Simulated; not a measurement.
# Ga4F12, PBE: a self-consistent calculation at fixed positions

Program: an electronic-structure code (development build), plane waves with its own PAW datasets. The cell is a slab in vacuum. It was generated, and needn't be a real material.

## Input

Lengths are in Å, energies in eV and positions fractional. Keys for the starting density, mixing and convergence are left out.

```yaml
crystal:
  lattice:
    - [7.272203, 0.0, 0.0]
    - [-0.168764, 5.346377, 0.0]
    - [0.0, 0.0, 22.27413802]
  atoms:
    - { symbol: Ga, position: [0.744422, 0.736989, 0.4479414] }
    - { symbol: Ga, position: [0.219915, 0.207284, 0.55537216] }
    - { symbol: Ga, position: [0.24763, 0.726725, 0.44611311] }
    - { symbol: Ga, position: [0.756877, 0.202673, 0.54822298] }
    - { symbol: F, position: [0.506171, 0.724537, 0.42111903] }
    - { symbol: F, position: [0.028419, 0.22872, 0.52826827] }
    - { symbol: F, position: [0.211457, 0.452095, 0.39982466] }
    - { symbol: F, position: [0.704465, 0.954162, 0.51375527] }
    - { symbol: F, position: [0.814158, 0.0581, 0.40187298] }
    - { symbol: F, position: [0.341087, 0.571758, 0.51078417] }
    - { symbol: F, position: [0.995136, 0.742425, 0.46289557] }
    - { symbol: F, position: [0.502258, 0.197758, 0.58605927] }
    - { symbol: F, position: [0.28884, 0.035544, 0.48676679] }
    - { symbol: F, position: [0.808758, 0.508904, 0.59459881] }
    - { symbol: F, position: [0.686942, 0.409061, 0.4930261] }
    - { symbol: F, position: [0.198, 0.941367, 0.60017534] }
kpoints:
  mp_grid: { grid: [3, 4, 1], shift: [0.5, 0.5, 0.0] }
magnetization:
  spin_polarized: false
scf:
  occupations: { method: fermi_dirac }
hamiltonian:
  pseudopotentials: { kind: paw }
  xc: pbe
basis:
  ecutwfc: 420
efield:
  axis: 3
  dipole_correction: true
```

## Result

- Free energy: -24831.6068 eV per cell, -1551.9754 eV per atom (its zero depends on the PAW datasets)
- Energy extrapolated to zero smearing: -24831.6068 eV per cell
- Valence electrons: 136
- k-points at the start of the run: 6
- Spin: not polarised

Electrons near each atom are the smooth valence density's integral over a sphere (radii in Å: Ga 1.40, F 0.96). The spheres may overlap, only waves up to 11 Å⁻¹ are summed, and the values aren't ionic charges.

| Atom | Electrons |
|---|---|
| Ga 1 | 12.61 |
| Ga 2 | 14.25 |
| Ga 3 | 13.17 |
| Ga 4 | 14.02 |
| F 5 | 6.74 |
| F 6 | 6.96 |
| F 7 | 6.68 |
| F 8 | 6.93 |
| F 9 | 6.62 |
| F 10 | 6.72 |
| F 11 | 6.76 |
| F 12 | 6.66 |
| F 13 | 6.77 |
| F 14 | 6.63 |
| F 15 | 6.79 |
| F 16 | 6.72 |

Long-wave Fourier components of the smooth valence density, as its integral over the cell times exp(-iG·r), in electrons:

| h k l | d, Å | Re | Im |
|---|---|---|---|
| 0 0 1 | 22.274 | -125 | -0.20 |
| 0 0 2 | 11.137 | 95.1 | 0.39 |
| 0 0 3 | 7.425 | -55.8 | -0.55 |
| 1 0 0 | 7.269 | 1.34 | -0.44 |
| 1 0 1 | 6.910 | -0.91 | 0.25 |
| 1 0 -1 | 6.910 | -1.22 | -0.20 |
| 1 0 2 | 6.087 | 0.33 | 0.42 |
| 1 0 -2 | 6.087 | 0.52 | 1.59 |
| 0 0 4 | 5.569 | 18.2 | 0.66 |
| 0 1 0 | 5.346 | 5.87 | -0.92 |
| 0 1 1 | 5.199 | 12.2 | 5.07 |
| 0 1 -1 | 5.199 | -23.1 | -3.75 |
| 1 0 3 | 5.194 | -0.12 | -1.02 |
| 1 0 -3 | 5.194 | 0.43 | -3.28 |

This state isn't known to be the ground state.
